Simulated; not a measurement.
# O2CH2, CAM-B3LYP: a self-consistent calculation at fixed positions

Program: an electronic-structure code (development build), plane waves with its own PAW datasets. The system is an isolated atom, molecule or cluster in a periodic box.

## Input

Lengths are in Å, energies in eV and positions fractional. Keys for the starting density, mixing and convergence are left out.

```yaml
crystal:
  lattice:
    - [11.633723, 0.0, 0.0]
    - [0.0, 10.937582, 0.0]
    - [0.0, 0.0, 11.998027]
  atoms:
    - { symbol: O, position: [0.414179202, 0.44054036, 0.46216316] }
    - { symbol: C, position: [0.479906042, 0.499227438, 0.54534488] }
    - { symbol: O, position: [0.585820798, 0.488269052, 0.55599941] }
    - { symbol: H, position: [0.414348395, 0.489671018, 0.401603204] }
    - { symbol: H, position: [0.430408116, 0.55945964, 0.598396796] }
kpoints:
  mp_grid: { grid: [1, 1, 1], shift: [0, 0, 0] }
magnetization:
  spin_polarized: false
scf:
  occupations: { method: fermi_dirac }
hamiltonian:
  pseudopotentials: { kind: paw }
  xc: cam_b3lyp
total_charge: -1
basis:
  ecutwfc: 420
```

## Result

- Free energy: -1420.3989 eV per cell, -284.0798 eV per atom (its zero depends on the PAW datasets)
- Valence electrons: 19
- k-points at the start of the run: 1
- Spin: not polarised

Electrons near each atom are the smooth valence density's integral over a sphere (radii in Å: O 0.95, C 1.06, H 0.66). The spheres may overlap, only waves up to 11 Å⁻¹ are summed, and the values aren't ionic charges.

| Atom | Electrons |
|---|---|
| O 1 | 6.04 |
| C 2 | 5.08 |
| O 3 | 5.87 |
| H 4 | 1.22 |
| H 5 | 0.89 |

Long-wave Fourier components of the smooth valence density, as its integral over the cell times exp(-iG·r), in electrons:

| h k l | d, Å | Re | Im |
|---|---|---|---|
| 0 0 1 | 11.998 | -16.5 | 1.69 |
| 1 0 0 | 11.634 | -15.6 | -1.33 |
| 0 1 0 | 10.938 | -17.0 | -2.35 |
| 1 0 1 | 8.352 | 12.5 | -0.47 |
| 1 0 -1 | 8.352 | 15.9 | 2.72 |
| 0 1 1 | 8.083 | 15.0 | 0.60 |
| 0 1 -1 | 8.083 | 16.1 | 4.10 |
| 1 1 0 | 7.969 | 13.8 | 2.95 |
| 1 -1 0 | 7.969 | 15.4 | -1.09 |
| 1 1 1 | 6.638 | -10.5 | -0.80 |
| 1 1 -1 | 6.638 | -14.7 | -4.85 |
| 1 -1 1 | 6.638 | -13.1 | 2.30 |
| 1 -1 -1 | 6.638 | -15.3 | -0.09 |
| 0 0 2 | 5.999 | 12.7 | -2.93 |

This state isn't known to be the ground state.
